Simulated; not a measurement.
# Pa4, r2SCAN: a self-consistent calculation at fixed positions

Program: an electronic-structure code (development build), plane waves with its own PAW datasets. The cell is disordered. It was generated, and needn't be a real material.

## Input

Lengths are in Å, energies in eV and positions fractional. Keys for the starting density, mixing and convergence are left out.

```yaml
crystal:
  lattice:
    - [5.583684, 0.214532, 0.751956]
    - [-0.154612, 4.3439, 0.660457]
    - [-0.206316, 0.192091, 4.693048]
  atoms:
    - { symbol: Pa, position: [0.16482, 0.022078, 0.052337] }
    - { symbol: Pa, position: [0.517102, 0.487345, 0.230453] }
    - { symbol: Pa, position: [0.000943, 0.434532, 0.497781] }
    - { symbol: Pa, position: [0.631328, 0.91025, 0.654027] }
kpoints:
  mp_grid: { grid: [3, 4, 4], shift: [0.5, 0.0, 0.5] }
magnetization:
  spin_polarized: false
scf:
  occupations: { method: fermi_dirac, width: 0.0165 }
  lower_state_search: "off"
hamiltonian:
  pseudopotentials: { kind: paw }
  xc: r2scan
basis:
  ecutwfc: 500
```

## Result

- Free energy: -54627.3307 eV per cell, -13656.8327 eV per atom (its zero depends on the PAW datasets)
- Energy extrapolated to zero smearing: -54627.3240 eV per cell
- Valence electrons: 52
- k-points at the start of the run: 24
- Spin: not polarised

Electrons near each atom are the smooth valence density's integral over a sphere (radii in Å: Pa 1.40). The spheres may overlap, only waves up to 11 Å⁻¹ are summed, and the values aren't ionic charges.

| Atom | Electrons |
|---|---|
| Pa 1 | 9.90 |
| Pa 2 | 10.05 |
| Pa 3 | 10.04 |
| Pa 4 | 9.98 |

Long-wave Fourier components of the smooth valence density, as its integral over the cell times exp(-iG·r), in electrons:

| h k l | d, Å | Re | Im |
|---|---|---|---|
| 1 0 0 | 5.615 | -1.58 | -0.22 |
| 0 0 1 | 4.596 | -4.15 | -4.22 |
| 0 1 0 | 4.315 | -0.65 | -0.64 |
| 1 0 1 | 3.722 | -6.81 | -6.33 |
| 0 1 1 | 3.496 | 4.08 | 8.04 |
| 1 1 0 | 3.430 | -2.88 | -6.35 |
| 1 -1 0 | 3.412 | 2.90 | 2.47 |
| 1 0 -1 | 3.412 | 3.00 | -8.49 |
| 1 1 1 | 3.068 | 6.83 | -12.2 |
| 0 1 -1 | 2.883 | 7.70 | -5.98 |
| 1 -1 -1 | 2.877 | 12.6 | -1.64 |
| 2 0 0 | 2.807 | 5.64 | -8.51 |
| 1 -1 1 | 2.621 | 1.62 | -10.3 |
| 1 1 -1 | 2.513 | 7.70 | 3.89 |

This state isn't known to be the ground state.
